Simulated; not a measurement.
# NiC2N2S2, r2SCAN: a self-consistent calculation at fixed positions

Program: an electronic-structure code (development build), plane waves with its own PAW datasets. The cell is a known structure type with other elements put in, at an estimated volume. It was generated, and needn't be a real material.

## Input

Lengths are in Å, energies in eV and positions fractional. Keys for the starting density, mixing and convergence are left out.

```yaml
crystal:
  lattice:
    - [3.917414, 0.0, 0.0]
    - [1.661136, 5.189166, 0.0]
    - [0.521444, 1.1055, 5.945607]
  atoms:
    - { symbol: Ni, position: [0.0, 0.0, 0.0] }
    - { symbol: C, position: [0.22451, 0.51547, 0.78756] }
    - { symbol: C, position: [0.77549, 0.48453, 0.21244] }
    - { symbol: "N", position: [0.84415, 0.28463, 0.15861] }
    - { symbol: "N", position: [0.15585, 0.71537, 0.84139] }
    - { symbol: S, position: [0.32667, 0.22294, 0.71543] }
    - { symbol: S, position: [0.67333, 0.77706, 0.28457] }
kpoints:
  mp_grid: { grid: [5, 4, 3], shift: [0.5, 0.5, 0.5] }
magnetization:
  spin_polarized: false
scf:
  occupations: { method: fermi_dirac }
  lower_state_search: "off"
hamiltonian:
  pseudopotentials: { kind: paw }
  xc: r2scan
basis:
  ecutwfc: 500
```

## Result

- Free energy: -8928.2645 eV per cell, -1275.4664 eV per atom (its zero depends on the PAW datasets)
- Energy extrapolated to zero smearing: -8928.2217 eV per cell
- Valence electrons: 48
- k-points at the start of the run: 30
- Spin: not polarised

Electrons near each atom are the smooth valence density's integral over a sphere (radii in Å: Ni 1.38, C 1.06, N 1.02, S 1.32). The spheres may overlap, only waves up to 11 Å⁻¹ are summed, and the values aren't ionic charges.

| Atom | Electrons |
|---|---|
| Ni 1 | 17.77 |
| C 2 | 4.90 |
| C 3 | 4.90 |
| N 4 | 5.44 |
| N 5 | 5.44 |
| S 6 | 5.59 |
| S 7 | 5.59 |

Long-wave Fourier components of the smooth valence density, as the integral over the cell of the density times exp(-iG·r), in electrons:

| h k l | d, Å | Re | Im |
|---|---|---|---|
| 0 0 1 | 5.946 | 20.9 | 0.00 |
| 0 1 0 | 5.102 | 9.35 | 0.00 |
| 0 1 1 | 4.277 | 13.1 | 0.00 |
| 1 0 0 | 3.730 | 16.8 | 0.00 |
| 0 1 -1 | 3.563 | 12.5 | 0.00 |
| 1 1 0 | 3.550 | 13.2 | 0.00 |
| 1 1 1 | 3.276 | 7.04 | 0.00 |
| 1 0 1 | 3.198 | 30.8 | 0.00 |
| 1 0 -1 | 3.122 | 2.60 | 0.00 |
| 0 0 2 | 2.973 | 2.35 | 0.00 |
| 1 1 -1 | 2.862 | 26.0 | 0.00 |
| 0 1 2 | 2.801 | 8.92 | 0.00 |
| 1 -1 0 | 2.660 | 9.35 | 0.00 |
| 0 2 0 | 2.551 | 7.01 | 0.00 |

This state isn't known to be the ground state. Spin polarisation was switched off, and a magnetic state may lie much lower.
